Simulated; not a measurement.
# Sb4Fe4O12, PBE +U: a self-consistent calculation at fixed positions

Program: an electronic-structure code (development build), plane waves with its own PAW datasets. The cell is a known structure type with other elements put in, at an estimated volume. It was generated, and needn't be a real material.

## Input

Lengths are in Å, energies in eV and positions fractional. Keys for the starting density, mixing and convergence are left out.

```yaml
crystal:
  lattice:
    - [2.73744401, 4.74138986, 0.0]
    - [-2.73744401, 4.74138986, 0.0]
    - [-5.47488803, 3.16091987, 9.07643547]
  atoms:
    - { symbol: Sb, position: [0.0006, 0.9988, 0.0009] }
    - { symbol: Sb, position: [0.0006, 0.9988, 0.5009] }
    - { symbol: Sb, position: [0.5006, 0.9988, 0.2509] }
    - { symbol: Sb, position: [0.5006, 0.9988, 0.7509] }
    - { symbol: Fe, position: [0.2207, 0.5586, 0.33105] }
    - { symbol: Fe, position: [0.2207, 0.5586, 0.83105] }
    - { symbol: Fe, position: [0.7207, 0.5586, 0.08105] }
    - { symbol: Fe, position: [0.7207, 0.5586, 0.58105] }
    - { symbol: O, position: [0.4017, 0.6623, 0.4319] }
    - { symbol: O, position: [0.4017, 0.6623, 0.9319] }
    - { symbol: O, position: [0.936, 0.5379, 0.4319] }
    - { symbol: O, position: [0.936, 0.5379, 0.9319] }
    - { symbol: O, position: [0.5261, 0.0722, 0.4319] }
    - { symbol: O, position: [0.5261, 0.0722, 0.9319] }
    - { symbol: O, position: [0.436, 0.6623, 0.1819] }
    - { symbol: O, position: [0.436, 0.6623, 0.6819] }
    - { symbol: O, position: [0.0261, 0.5379, 0.1819] }
    - { symbol: O, position: [0.0261, 0.5379, 0.6819] }
    - { symbol: O, position: [0.9017, 0.0722, 0.1819] }
    - { symbol: O, position: [0.9017, 0.0722, 0.6819] }
kpoints:
  mp_grid: { grid: [4, 5, 2], shift: [0.0, 0.0, 0.0] }
magnetization:
  spin_polarized: true
scf:
  occupations: { method: fermi_dirac }
hamiltonian:
  pseudopotentials: { kind: paw }
  xc: pbe
  hubbard:
    projectors: all-electron-ortho-atomic
    sites: [{ species: Fe, l: d, u_eff: 4.78 }]
basis:
  ecutwfc: 420
```

## Result

- Free energy: -50654.1094 eV per cell, -2532.7055 eV per atom (its zero depends on the PAW datasets)
- Energy extrapolated to zero smearing: -50654.1093 eV per cell
- Valence electrons: 196
- k-points at the start of the run: 22
- Spin: collinear
- Total spin moment of the cell: about 0.0 μB

Electrons near each atom are the smooth valence density's integral over a sphere (radii in Å: Sb 1.40, Fe 1.40, O 0.95). The spheres may overlap, only waves up to 11 Å⁻¹ are summed, and the values aren't ionic charges. The spin moments are the program's own, from other spheres that don't overlap.

| Atom | Electrons | Spin moment, μB |
|---|---|---|
| Sb 1 | 12.87 | 0.00 |
| Sb 2 | 12.87 | 0.00 |
| Sb 3 | 12.87 | 0.00 |
| Sb 4 | 12.87 | 0.00 |
| Fe 5 | 16.09 | -3.80 |
| Fe 6 | 16.09 | -3.80 |
| Fe 7 | 16.09 | 3.80 |
| Fe 8 | 16.09 | 3.80 |
| O 9 | 5.71 | -0.04 |
| O 10 | 5.71 | -0.04 |
| O 11 | 5.71 | -0.04 |
| O 12 | 5.71 | -0.04 |
| O 13 | 5.71 | -0.04 |
| O 14 | 5.71 | -0.04 |
| O 15 | 5.71 | 0.04 |
| O 16 | 5.71 | 0.04 |
| O 17 | 5.71 | 0.04 |
| O 18 | 5.71 | 0.04 |
| O 19 | 5.71 | 0.04 |
| O 20 | 5.71 | 0.04 |

Long-wave Fourier components of the smooth valence density, as its integral over the cell times exp(-iG·r), in electrons:

| h k l | d, Å | Re | Im |
|---|---|---|---|
| 1 0 -2 | 3.891 | -17.3 | 31.5 |
| 1 1 2 | 3.891 | -17.3 | -31.5 |
| 0 1 0 | 3.891 | -17.3 | 31.5 |
| 0 1 4 | 2.765 | 54.8 | 16.9 |
| 1 0 2 | 2.765 | 54.8 | 16.9 |
| 1 1 -2 | 2.765 | 54.8 | -16.9 |
| 1 -1 -2 | 2.737 | 56.1 | 0.00 |
| 2 1 0 | 2.737 | 56.1 | 0.00 |
| 1 2 2 | 2.737 | 56.1 | 0.00 |
| 1 -1 -4 | 2.344 | 16.2 | 14.0 |
| 2 1 2 | 2.344 | 16.2 | -14.0 |
| 2 1 -2 | 2.344 | -16.2 | -14.0 |
| 1 2 0 | 2.344 | 16.2 | 14.0 |
| 1 2 4 | 2.344 | -16.2 | 14.0 |

This state isn't known to be the ground state.
